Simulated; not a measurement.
# Zr4O12Ba4, PBE +U: a self-consistent calculation at fixed positions

Program: an electronic-structure code (development build), plane waves with its own PAW datasets. The cell is a crystal's, with a point defect. It was generated, and needn't be a real material.

## Input

Lengths are in Å, energies in eV and positions fractional. Keys for the starting density, mixing and convergence are left out.

```yaml
crystal:
  lattice:
    - [4.17130692, 4.17130692, 0.0]
    - [-4.17130692, 4.17130692, 0.0]
    - [0.0, 0.0, 8.34261385]
  atoms:
    - { symbol: Zr, position: [0.0, 0.0, 0.0] }
    - { symbol: Zr, position: [0.0, 0.0, 0.5] }
    - { symbol: Zr, position: [0.5, 0.5, 0.014988161] }
    - { symbol: Zr, position: [0.5, 0.5, 0.485011839] }
    - { symbol: O, position: [0.25, 0.75, 0.0] }
    - { symbol: O, position: [0.25, 0.75, 0.5] }
    - { symbol: O, position: [0.75, 0.25, 0.0] }
    - { symbol: O, position: [0.75, 0.25, 0.5] }
    - { symbol: O, position: [0.25, 0.25, 0.0] }
    - { symbol: O, position: [0.25, 0.25, 0.5] }
    - { symbol: O, position: [0.75, 0.75, 0.0] }
    - { symbol: O, position: [0.75, 0.75, 0.5] }
    - { symbol: O, position: [0.0, 0.0, 0.25] }
    - { symbol: O, position: [0.0, 0.0, 0.75] }
    - { symbol: O, position: [0.5, 0.5, 0.25] }
    - { symbol: O, position: [0.5, 0.5, 0.75], spin: 1.0 }
    - { symbol: Ba, position: [0.5, 0.0, 0.25] }
    - { symbol: Ba, position: [0.5, 0.0, 0.75] }
    - { symbol: Ba, position: [0.0, 0.5, 0.25] }
    - { symbol: Ba, position: [0.0, 0.5, 0.75] }
kpoints:
  mp_grid: { grid: [3, 3, 2], shift: [0.0, 0.0, 0.0] }
magnetization:
  spin_polarized: true
scf:
  occupations: { method: fermi_dirac }
hamiltonian:
  pseudopotentials: { kind: paw }
  xc: pbe
  hubbard:
    projectors: all-electron-ortho-atomic
    sites: [{ species: O, l: p, u_eff: 7.69 }]
basis:
  ecutwfc: 420
total_charge: 1
```

## Result

- Free energy: -47355.9893 eV per cell, -2367.7995 eV per atom (its zero depends on the PAW datasets)
- Energy extrapolated to zero smearing: -47355.9893 eV per cell
- Valence electrons: 159
- k-points at the start of the run: 10 (the crystal's symmetry wasn't imposed)
- Spin: collinear
- Total spin moment of the cell: about 1.0 μB

Electrons near each atom are the smooth valence density's integral over a sphere (radii in Å: Zr 1.40, O 0.95, Ba 1.40). The spheres may overlap, only waves up to 11 Å⁻¹ are summed, and the values aren't ionic charges. The spin moments are the program's own, from other spheres that don't overlap.

| Atom | Electrons | Spin moment, μB |
|---|---|---|
| Zr 1 | 10.28 | 0.00 |
| Zr 2 | 10.28 | 0.00 |
| Zr 3 | 10.35 | -0.01 |
| Zr 4 | 10.35 | -0.01 |
| O 5 | 5.83 | 0.00 |
| O 6 | 5.83 | 0.00 |
| O 7 | 5.83 | 0.00 |
| O 8 | 5.83 | 0.00 |
| O 9 | 5.83 | 0.02 |
| O 10 | 5.83 | 0.02 |
| O 11 | 5.83 | 0.02 |
| O 12 | 5.83 | 0.02 |
| O 13 | 5.83 | 0.00 |
| O 14 | 5.83 | 0.00 |
| O 15 | 5.93 | 0.00 |
| O 16 | 5.54 | 0.82 |
| Ba 17 | 7.35 | 0.00 |
| Ba 18 | 7.34 | 0.01 |
| Ba 19 | 7.35 | 0.00 |
| Ba 20 | 7.34 | 0.01 |

Long-wave Fourier components of the smooth valence density, as its integral over the cell times exp(-iG·r), in electrons:

| h k l | d, Å | Re | Im |
|---|---|---|---|
| 0 0 1 | 8.343 | 0.00 | -2.13 |
| 0 1 0 | 5.899 | 0.33 | 0.00 |
| 1 0 0 | 5.899 | 0.33 | 0.00 |
| 0 1 1 | 4.817 | 0.00 | 1.83 |
| 0 1 -1 | 4.817 | 0.00 | -1.83 |
| 1 0 1 | 4.817 | 0.00 | 1.83 |
| 1 0 -1 | 4.817 | 0.00 | -1.83 |
| 0 0 2 | 4.171 | 30.8 | 0.00 |
| 1 1 0 | 4.171 | 30.5 | 0.00 |
| 1 -1 0 | 4.171 | 30.3 | 0.00 |
| 1 1 1 | 3.731 | 0.00 | -1.49 |
| 1 1 -1 | 3.731 | 0.00 | 1.49 |
| 1 -1 1 | 3.731 | 0.00 | -1.63 |
| 1 -1 -1 | 3.731 | 0.00 | 1.63 |

This state isn't known to be the ground state.
